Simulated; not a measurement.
# AsSc, revPBE: a self-consistent calculation at fixed positions

Program: an electronic-structure code (development build), plane waves with its own PAW datasets. The cell is a known structure type with other elements put in, at an estimated volume. It was generated, and needn't be a real material.

## Input

Lengths are in Å, energies in eV and positions fractional. Keys for the starting density, mixing and convergence are left out.

```yaml
crystal:
  lattice:
    - [0.0, 2.573599, 2.573599]
    - [2.573599, 0.0, 2.573599]
    - [2.573599, 2.573599, 0.0]
  atoms:
    - { symbol: As, position: [0.0, 0.0, 0.0] }
    - { symbol: Sc, position: [0.5, 0.5, 0.5] }
kpoints:
  mp_grid: { grid: [6, 6, 6], shift: [0.0, 0.0, 0.0] }
magnetization:
  spin_polarized: false
scf:
  occupations: { method: fermi_dirac }
  lower_state_search: "off"
hamiltonian:
  pseudopotentials: { kind: paw }
  xc: revpbe
basis:
  ecutwfc: 420
```

## Result

- Free energy: -7001.3982 eV per cell, -3500.6991 eV per atom (its zero depends on the PAW datasets)
- Energy extrapolated to zero smearing: -7001.3926 eV per cell
- Valence electrons: 26
- k-points at the start of the run: 16
- Spin: not polarised

Electrons near each atom are the smooth valence density's integral over a sphere (radii in Å: As 1.40, Sc 1.40). The spheres may overlap, only waves up to 11 Å⁻¹ are summed, and the values aren't ionic charges.

| Atom | Electrons |
|---|---|
| As 1 | 14.52 |
| Sc 2 | 9.95 |

Long-wave Fourier components of the smooth valence density, as its integral over the cell times exp(-iG·r), in electrons:

| h k l | d, Å | Re | Im |
|---|---|---|---|
| 0 0 1 | 2.972 | 3.77 | 0.00 |
| 0 1 0 | 2.972 | 3.77 | 0.00 |
| 1 0 0 | 2.972 | 3.77 | 0.00 |
| 1 1 1 | 2.972 | 3.77 | 0.00 |
| 0 1 1 | 2.574 | 14.5 | 0.00 |
| 1 0 1 | 2.574 | 14.5 | 0.00 |
| 1 1 0 | 2.574 | 14.5 | 0.00 |
| 0 1 -1 | 1.820 | 9.96 | 0.00 |
| 1 0 -1 | 1.820 | 9.96 | 0.00 |
| 1 1 2 | 1.820 | 9.96 | 0.00 |
| 1 2 1 | 1.820 | 9.96 | 0.00 |
| 1 -1 0 | 1.820 | 9.96 | 0.00 |
| 2 1 1 | 1.820 | 9.96 | 0.00 |
| 0 1 2 | 1.552 | 2.64 | 0.00 |

This state isn't known to be the ground state.
